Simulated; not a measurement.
# F2S2Ho2, HSE06: a self-consistent calculation at fixed positions

Program: an electronic-structure code (development build), plane waves with its own PAW datasets. The cell matches entry 1532171 of the Crystallography Open Database, at 0.980 times its volume per atom.

## Input

Lengths are in Å, energies in eV and positions fractional. Keys for the starting density, mixing and convergence are left out.

```yaml
crystal:
  lattice:
    - [3.739258, 0.0, 0.0]
    - [0.0, 3.739258, 0.0]
    - [0.0, 0.0, 6.772935]
  atoms:
    - { symbol: F, position: [0.75, 0.25, 0.0] }
    - { symbol: F, position: [0.25, 0.75, 0.0] }
    - { symbol: S, position: [0.25, 0.25, 0.6448] }
    - { symbol: S, position: [0.75, 0.75, 0.3552] }
    - { symbol: Ho, position: [0.25, 0.25, 0.22861], spin: 4.0 }
    - { symbol: Ho, position: [0.75, 0.75, 0.77139], spin: 4.0 }
kpoints:
  mp_grid: { grid: [5, 5, 3], shift: [0, 0, 0] }
magnetization:
  spin_polarized: true
scf:
  occupations: { method: fermi_dirac }
hamiltonian:
  pseudopotentials: { kind: paw }
  xc: hse06
basis:
  ecutwfc: 420
```

## Result

- Free energy: -26074.3862 eV per cell, -4345.7310 eV per atom (its zero depends on the PAW datasets)
- Energy extrapolated to zero smearing: -26074.3862 eV per cell
- Valence electrons: 68
- k-points at the start of the run: 12
- Spin: collinear
- Total spin moment of the cell: about 8.0 μB

Electrons near each atom are the smooth valence density's integral over a sphere (radii in Å: F 0.96, S 1.32, Ho 1.40). The spheres may overlap, only waves up to 11 Å⁻¹ are summed, and the values aren't ionic charges. The spin moments are the program's own, from other spheres that don't overlap.

| Atom | Electrons | Spin moment, μB |
|---|---|---|
| F 1 | 6.78 | 0.00 |
| F 2 | 6.78 | 0.00 |
| S 3 | 5.52 | -0.01 |
| S 4 | 5.52 | -0.01 |
| Ho 5 | 18.67 | 3.98 |
| Ho 6 | 18.67 | 3.98 |

Long-wave Fourier components of the smooth valence density, as its integral over the cell times exp(-iG·r), in electrons:

| h k l | d, Å | Re | Im |
|---|---|---|---|
| 0 0 1 | 6.773 | 11.9 | 0.00 |
| 0 0 2 | 3.386 | -17.9 | 0.00 |
| 0 1 1 | 3.273 | -23.1 | 0.00 |
| 0 1 -1 | 3.273 | 23.1 | 0.00 |
| 1 0 1 | 3.273 | -23.1 | 0.00 |
| 1 0 -1 | 3.273 | 23.1 | 0.00 |
| 1 1 0 | 2.644 | -18.3 | 0.00 |
| 1 -1 0 | 2.644 | 18.3 | 0.00 |
| 0 1 2 | 2.510 | -9.75 | 0.00 |
| 0 1 -2 | 2.510 | 9.75 | 0.00 |
| 1 0 2 | 2.510 | -9.75 | 0.00 |
| 1 0 -2 | 2.510 | 9.75 | 0.00 |
| 1 1 1 | 2.463 | 8.80 | 0.00 |
| 1 1 -1 | 2.463 | 8.80 | 0.00 |

This state isn't known to be the ground state. A hybrid can settle in a wrong state on a partly filled d or f shell, so these values are doubtful.
